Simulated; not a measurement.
# F6CrCs2, PBE: a self-consistent calculation at fixed positions

Program: an electronic-structure code (development build), plane waves with its own PAW datasets. The cell is strained, with displaced atoms. It was generated, and needn't be a real material.

## Input

Lengths are in Å, energies in eV and positions fractional. Keys for the starting density, mixing and convergence are left out.

```yaml
crystal:
  lattice:
    - [0.027004, 4.57276, 4.539082]
    - [4.58472, 0.001023, 4.565064]
    - [4.559537, 4.57356, 0.026205]
  atoms:
    - { symbol: F, position: [0.807113, 0.193771, 0.178528] }
    - { symbol: F, position: [0.180117, 0.821085, 0.189117] }
    - { symbol: F, position: [0.185518, 0.811396, 0.834629] }
    - { symbol: F, position: [0.794123, 0.21162, 0.80324] }
    - { symbol: F, position: [0.186927, 0.183791, 0.819115] }
    - { symbol: F, position: [0.816869, 0.808082, 0.191484] }
    - { symbol: Cr, position: [0.985962, 0.994674, 0.988059] }
    - { symbol: Cs, position: [0.264937, 0.23035, 0.236361] }
    - { symbol: Cs, position: [0.758022, 0.749207, 0.73001] }
kpoints:
  mp_grid: { grid: [4, 4, 4], shift: [0.5, 0.5, 0.0] }
magnetization:
  spin_polarized: false
scf:
  occupations: { method: fermi_dirac }
  lower_state_search: "off"
hamiltonian:
  pseudopotentials: { kind: paw }
  xc: pbe
basis:
  ecutwfc: 420
```

## Result

- Free energy: -19574.3028 eV per cell, -2174.9225 eV per atom (its zero depends on the PAW datasets)
- Energy extrapolated to zero smearing: -19574.1164 eV per cell
- Valence electrons: 74
- k-points at the start of the run: 32
- Spin: not polarised

Electrons near each atom are the smooth valence density's integral over a sphere (radii in Å: F 0.96, Cr 1.40, Cs 1.40). The spheres may overlap, only waves up to 11 Å⁻¹ are summed, and the values aren't ionic charges.

| Atom | Electrons |
|---|---|
| F 1 | 6.76 |
| F 2 | 6.75 |
| F 3 | 6.93 |
| F 4 | 6.77 |
| F 5 | 6.76 |
| F 6 | 6.85 |
| Cr 7 | 17.96 |
| Cs 8 | 6.68 |
| Cs 9 | 6.68 |

Long-wave Fourier components of the smooth valence density, as its integral over the cell times exp(-iG·r), in electrons:

| h k l | d, Å | Re | Im |
|---|---|---|---|
| 1 1 1 | 5.282 | 27.2 | 1.74 |
| 0 1 0 | 5.281 | 26.6 | -0.10 |
| 0 0 1 | 5.242 | 27.3 | 0.45 |
| 1 0 0 | 5.241 | 26.1 | 1.46 |
| 1 0 1 | 4.573 | 16.2 | -0.37 |
| 0 1 1 | 4.558 | 17.9 | -1.26 |
| 1 1 0 | 4.539 | 17.1 | 1.10 |
| 1 2 1 | 3.235 | 11.9 | 2.44 |
| 1 1 2 | 3.229 | 12.4 | 3.58 |
| 1 -1 0 | 3.228 | 10.9 | -2.75 |
| 2 1 1 | 3.221 | 11.0 | 2.25 |
| 0 1 -1 | 3.221 | 11.0 | 0.23 |
| 1 0 -1 | 3.198 | 12.4 | -1.05 |
| 2 1 2 | 2.758 | 8.63 | 1.47 |

This state isn't known to be the ground state.
